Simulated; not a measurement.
# Ga4Ni2Y2, PBE: a self-consistent calculation at fixed positions

Program: an electronic-structure code (development build), plane waves with its own PAW datasets. The cell is strained, with displaced atoms. It was generated, and needn't be a real material.

## Input

Lengths are in Å, energies in eV and positions fractional. Keys for the starting density, mixing and convergence are left out.

```yaml
crystal:
  lattice:
    - [4.031286, -0.022992, 0.011906]
    - [2.043611, -4.938851, 0.01592]
    - [-0.01908, 0.01313, -6.588327]
  atoms:
    - { symbol: Ga, position: [0.367102, 0.240434, 0.928177] }
    - { symbol: Ga, position: [0.6917, 0.725977, 0.437637] }
    - { symbol: Ga, position: [0.686207, 0.705671, 0.072201] }
    - { symbol: Ga, position: [0.339384, 0.301102, 0.552362] }
    - { symbol: Ni, position: [0.763738, 0.421344, 0.745424] }
    - { symbol: Ni, position: [0.257774, 0.576505, 0.218077] }
    - { symbol: "Y", position: [0.026212, 0.886591, 0.74373] }
    - { symbol: "Y", position: [0.889235, 0.131342, 0.272092] }
kpoints:
  mp_grid: { grid: [5, 4, 3], shift: [0.0, 0.5, 0.5] }
magnetization:
  spin_polarized: false
scf:
  occupations: { method: fermi_dirac }
  lower_state_search: "off"
hamiltonian:
  pseudopotentials: { kind: paw }
  xc: pbe
basis:
  ecutwfc: 420
```

## Result

- Free energy: -34512.7293 eV per cell, -4314.0912 eV per atom (its zero depends on the PAW datasets)
- Energy extrapolated to zero smearing: -34512.6644 eV per cell
- Valence electrons: 110
- k-points at the start of the run: 30
- Spin: not polarised

Electrons near each atom are the smooth valence density's integral over a sphere (radii in Å: Ga 1.40, Ni 1.38, Y 1.40). The spheres may overlap, only waves up to 11 Å⁻¹ are summed, and the values aren't ionic charges.

| Atom | Electrons |
|---|---|
| Ga 1 | 12.29 |
| Ga 2 | 12.35 |
| Ga 3 | 12.39 |
| Ga 4 | 12.34 |
| Ni 5 | 17.87 |
| Ni 6 | 17.95 |
| Y 7 | 9.07 |
| Y 8 | 9.05 |

Long-wave Fourier components of the smooth valence density, as its integral over the cell times exp(-iG·r), in electrons:

| h k l | d, Å | Re | Im |
|---|---|---|---|
| 0 0 1 | 6.588 | 0.41 | -0.31 |
| 0 1 0 | 4.927 | -24.5 | -0.81 |
| 0 1 -1 | 3.953 | -21.2 | 0.16 |
| 0 1 1 | 3.938 | 19.9 | 3.13 |
| 1 1 0 | 3.746 | -5.39 | 4.63 |
| 1 0 0 | 3.716 | -7.72 | 5.86 |
| 0 0 2 | 3.294 | -12.6 | -4.36 |
| 1 1 -1 | 3.266 | -11.6 | 1.10 |
| 1 1 1 | 3.247 | 12.3 | -0.79 |
| 1 0 -1 | 3.242 | 8.43 | -4.52 |
| 1 0 1 | 3.231 | -12.7 | -1.07 |
| 0 1 -2 | 2.744 | 5.74 | -8.60 |
| 0 1 2 | 2.733 | 16.7 | 9.05 |
| 1 2 0 | 2.561 | 7.69 | 0.16 |

This state isn't known to be the ground state.
